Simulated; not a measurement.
# Ge2Ca2Mn2, revPBE: a self-consistent calculation at fixed positions

Program: an electronic-structure code (development build), plane waves with its own PAW datasets. The cell is a known structure type with other elements put in, at an estimated volume. It was generated, and needn't be a real material.

## Input

Lengths are in Å, energies in eV and positions fractional. Keys for the starting density, mixing and convergence are left out.

```yaml
crystal:
  lattice:
    - [4.26998, 0.0, 0.0]
    - [0.0, 4.26998, 0.0]
    - [0.0, 0.0, 7.315586]
  atoms:
    - { symbol: Ge, position: [0.0, 0.5, 0.706] }
    - { symbol: Ge, position: [0.5, 0.0, 0.294] }
    - { symbol: Ca, position: [0.0, 0.5, 0.169] }
    - { symbol: Ca, position: [0.5, 0.0, 0.831] }
    - { symbol: Mn, position: [0.0, 0.0, 0.0] }
    - { symbol: Mn, position: [0.5, 0.5, 0.0] }
kpoints:
  mp_grid: { grid: [4, 4, 3], shift: [0.0, 0.0, 0.5] }
magnetization:
  spin_polarized: false
scf:
  occupations: { method: fermi_dirac }
  lower_state_search: "off"
hamiltonian:
  pseudopotentials: { kind: paw }
  xc: revpbe
basis:
  ecutwfc: 420
```

## Result

- Free energy: -20035.9151 eV per cell, -3339.3192 eV per atom (its zero depends on the PAW datasets)
- Energy extrapolated to zero smearing: -20035.7175 eV per cell
- Valence electrons: 78
- k-points at the start of the run: 12
- Spin: not polarised

Electrons near each atom are the smooth valence density's integral over a sphere (radii in Å: Ge 1.40, Ca 1.40, Mn 1.40). The spheres may overlap, only waves up to 11 Å⁻¹ are summed, and the values aren't ionic charges.

| Atom | Electrons |
|---|---|
| Ge 1 | 12.61 |
| Ge 2 | 12.61 |
| Ca 3 | 8.99 |
| Ca 4 | 8.99 |
| Mn 5 | 14.55 |
| Mn 6 | 14.55 |

Long-wave Fourier components of the smooth valence density, as its integral over the cell times exp(-iG·r), in electrons:

| h k l | d, Å | Re | Im |
|---|---|---|---|
| 0 0 1 | 7.316 | 29.6 | 0.00 |
| 0 1 1 | 3.688 | 0.00 | -9.16 |
| 0 1 -1 | 3.688 | 0.00 | 9.16 |
| 1 0 1 | 3.688 | 0.00 | 9.16 |
| 1 0 -1 | 3.688 | 0.00 | -9.16 |
| 0 0 2 | 3.658 | -1.77 | 0.00 |
| 1 1 0 | 3.019 | -9.61 | 0.00 |
| 1 -1 0 | 3.019 | -9.61 | 0.00 |
| 1 1 1 | 2.791 | 19.7 | 0.00 |
| 1 1 -1 | 2.791 | 19.7 | 0.00 |
| 1 -1 1 | 2.791 | 19.7 | 0.00 |
| 1 -1 -1 | 2.791 | 19.7 | 0.00 |
| 0 1 2 | 2.778 | 0.00 | 18.7 |
| 0 1 -2 | 2.778 | 0.00 | -18.7 |

This state isn't known to be the ground state.
